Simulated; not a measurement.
# Ca4I2P2, a composed functional: a self-consistent calculation at fixed positions

Program: an electronic-structure code (development build), plane waves with its own PAW datasets. The cell is strained, with displaced atoms. It was generated, and needn't be a real material. It carries a charge of +2 e.

## Input

Lengths are in Å, energies in eV and positions fractional. Keys for the starting density, mixing and convergence are left out.

```yaml
crystal:
  lattice:
    - [6.300343, 3.768827, 0.018713]
    - [-2.039015, 3.662999, -0.007289]
    - [-2.047253, 1.201799, 7.594926]
  atoms:
    - { symbol: Ca, position: [0.122384, 0.671855, 0.701097] }
    - { symbol: Ca, position: [0.605517, 0.174962, 0.664081] }
    - { symbol: Ca, position: [0.418692, 0.835039, 0.31307] }
    - { symbol: Ca, position: [0.893983, 0.358487, 0.307398] }
    - { symbol: I, position: [0.992953, 0.963936, 0.007826] }
    - { symbol: I, position: [0.488174, 0.505819, 0.000951] }
    - { symbol: P, position: [0.259759, 0.203897, 0.51027] }
    - { symbol: P, position: [0.748006, 0.813102, 0.508036] }
kpoints:
  mp_grid: { grid: [2, 3, 1], shift: [0, 0, 0] }
magnetization:
  spin_polarized: false
scf:
  occupations: { method: fermi_dirac }
hamiltonian:
  pseudopotentials: { kind: paw }
  xc: { exchange: pbesol, correlation: pbesol, exx: { coeff: 0.441 } }
total_charge: 2
basis:
  ecutwfc: 420
```

## Result

The hybrid ran on the mesh above. Its free energy and density were then corrected to a 3×5×3 mesh, by adding the change that a PBEsol run showed between the two meshes.

- Free energy: -23708.0107 eV per cell, -2963.5013 eV per atom (its zero depends on the PAW datasets)
- Valence electrons: 82
- k-points at the start of the run: 4
- Spin: not polarised

Electrons near each atom are the smooth valence density's integral over a sphere (radii in Å: Ca 1.40, I 1.40, P 1.39). The spheres may overlap, only waves up to 11 Å⁻¹ are summed, and the values aren't ionic charges.

| Atom | Electrons |
|---|---|
| Ca 1 | 8.31 |
| Ca 2 | 8.44 |
| Ca 3 | 8.34 |
| Ca 4 | 8.29 |
| I 5 | 15.04 |
| I 6 | 15.04 |
| P 7 | 4.34 |
| P 8 | 4.41 |

Long-wave Fourier components of the smooth valence density, as the integral over the cell of the density times exp(-iG·r), in electrons:

| h k l | d, Å | Re | Im |
|---|---|---|---|
| 0 0 1 | 7.602 | 8.79 | -0.76 |
| 1 0 0 | 7.250 | -1.66 | -0.03 |
| 1 0 -1 | 5.704 | 0.14 | -1.52 |
| 1 0 1 | 4.885 | 4.20 | -1.48 |
| 0 1 0 | 4.043 | 0.90 | 3.70 |
| 0 1 1 | 4.036 | -2.77 | 4.28 |
| 0 0 2 | 3.801 | 11.5 | -2.55 |
| 1 1 0 | 3.642 | 20.7 | 3.64 |
| 2 0 0 | 3.625 | 24.7 | 2.10 |
| 1 0 -2 | 3.602 | -1.96 | 0.55 |
| 1 -1 -1 | 3.544 | 18.8 | -0.56 |
| 1 1 1 | 3.509 | 3.64 | 4.78 |
| 2 0 -1 | 3.487 | 3.07 | 7.11 |
| 1 -1 0 | 3.430 | 3.92 | -0.69 |

This state isn't known to be the ground state.
